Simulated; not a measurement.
# FTiPt, PBEsol: a self-consistent calculation at fixed positions

Program: an electronic-structure code (development build), plane waves with its own PAW datasets. The cell is a known structure type with other elements put in, then strained and with its atoms displaced. It was generated, and needn't be a real material.

## Input

Lengths are in Å, energies in eV and positions fractional. Keys for the starting density, mixing and convergence are left out.

```yaml
crystal:
  lattice:
    - [-0.008114, 2.718572, 2.722113]
    - [2.719372, -0.006741, 2.720739]
    - [2.725203, 2.72303, -0.012572]
  atoms:
    - { symbol: F, position: [0.501266, 0.495667, 0.565534] }
    - { symbol: Ti, position: [0.954143, 0.03392, 0.990329] }
    - { symbol: Pt, position: [0.238022, 0.220647, 0.251307] }
kpoints:
  mp_grid: { grid: [6, 6, 6], shift: [0.5, 0.5, 0.0] }
magnetization:
  spin_polarized: false
scf:
  occupations: { method: methfessel_paxton, width: 0.0869 }
  lower_state_search: "off"
hamiltonian:
  pseudopotentials: { kind: paw }
  xc: pbesol
basis:
  ecutwfc: 420
```

## Result

- Free energy: -15655.9361 eV per cell, -5218.6454 eV per atom (its zero depends on the PAW datasets)
- Energy extrapolated to zero smearing: -15655.9359 eV per cell
- Valence electrons: 37
- k-points at the start of the run: 108
- Spin: not polarised

Electrons near each atom are the smooth valence density's integral over a sphere (radii in Å: F 0.96, Ti 1.40, Pt 1.40). The spheres may overlap, only waves up to 11 Å⁻¹ are summed, and the values aren't ionic charges.

| Atom | Electrons |
|---|---|
| F 1 | 6.70 |
| Ti 2 | 11.63 |
| Pt 3 | 17.53 |

Long-wave Fourier components of the smooth valence density, as its integral over the cell times exp(-iG·r), in electrons:

| h k l | d, Å | Re | Im |
|---|---|---|---|
| 0 0 1 | 3.157 | 2.42 | -8.75 |
| 1 0 0 | 3.150 | 2.63 | -9.17 |
| 0 1 0 | 3.148 | 4.02 | -12.9 |
| 1 1 1 | 3.137 | -0.39 | 14.1 |
| 1 1 0 | 2.728 | 2.29 | -1.92 |
| 0 1 1 | 2.726 | 1.68 | -4.62 |
| 1 0 1 | 2.724 | 1.14 | -0.38 |
| 1 0 -1 | 1.933 | 14.0 | 3.03 |
| 0 1 -1 | 1.931 | 13.8 | 1.50 |
| 1 -1 0 | 1.928 | 13.8 | 1.45 |
| 1 1 2 | 1.926 | 12.9 | -0.38 |
| 2 1 1 | 1.924 | 13.3 | 2.33 |
| 1 2 1 | 1.923 | 13.6 | 0.82 |
| 1 1 -1 | 1.649 | 1.82 | -5.33 |

This state isn't known to be the ground state.
